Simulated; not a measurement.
# Ti2O2, PBE: a self-consistent calculation at fixed positions

Program: an electronic-structure code (development build), plane waves with its own PAW datasets. The cell is a known structure type with other elements put in, at an estimated volume. It was generated, and needn't be a real material.

## Input

Lengths are in Å, energies in eV and positions fractional. Keys for the starting density, mixing and convergence are left out.

```yaml
crystal:
  lattice:
    - [2.106029, 2.106029, 4.212058]
    - [4.212058, 2.106029, 2.106029]
    - [2.106029, 4.212058, 2.106029]
  atoms:
    - { symbol: Ti, position: [0.0, 0.0, 0.0], spin: 1.0 }
    - { symbol: Ti, position: [0.5, 0.5, 0.5], spin: -1.0 }
    - { symbol: O, position: [0.25, 0.25, 0.25], spin: 0.0 }
    - { symbol: O, position: [0.75, 0.75, 0.75], spin: 0.0 }
kpoints:
  mp_grid: { grid: [7, 7, 7], shift: [0.0, 0.0, 0.0] }
magnetization:
  spin_polarized: true
scf:
  occupations: { method: cold, width: 0.041 }
hamiltonian:
  pseudopotentials: { kind: paw }
  xc: pbe
basis:
  ecutwfc: 420
```

## Result

- Free energy: -6138.3306 eV per cell, -1534.5826 eV per atom (its zero depends on the PAW datasets)
- Energy extrapolated to zero smearing: -6138.3301 eV per cell
- Valence electrons: 36
- k-points at the start of the run: 44
- Spin: collinear, with every site's spin moment under 0.01 μB

Electrons near each atom are the smooth valence density's integral over a sphere (radii in Å: Ti 1.40, O 0.95). The spheres may overlap, only waves up to 11 Å⁻¹ are summed, and the values aren't ionic charges.

| Atom | Electrons |
|---|---|
| Ti 1 | 11.62 |
| Ti 2 | 11.62 |
| O 3 | 5.83 |
| O 4 | 5.83 |

Long-wave Fourier components of the smooth valence density, as its integral over the cell times exp(-iG·r), in electrons:

| h k l | d, Å | Re | Im |
|---|---|---|---|
| 0 1 1 | 2.432 | 4.66 | 0.00 |
| 1 0 1 | 2.432 | 4.66 | 0.00 |
| 1 1 0 | 2.432 | 4.66 | 0.00 |
| 2 2 2 | 2.432 | 4.66 | 0.00 |
| 1 1 2 | 2.106 | 16.8 | 0.00 |
| 1 2 1 | 2.106 | 16.8 | 0.00 |
| 2 1 1 | 2.106 | 16.8 | 0.00 |
| 0 1 -1 | 1.489 | 9.50 | 0.00 |
| 1 0 -1 | 1.489 | 9.50 | 0.00 |
| 1 -1 0 | 1.489 | 9.50 | 0.00 |
| 2 3 3 | 1.489 | 9.50 | 0.00 |
| 3 2 3 | 1.489 | 9.50 | 0.00 |
| 3 3 2 | 1.489 | 9.50 | 0.00 |
| 0 0 2 | 1.270 | 1.55 | 0.00 |

This state isn't known to be the ground state.
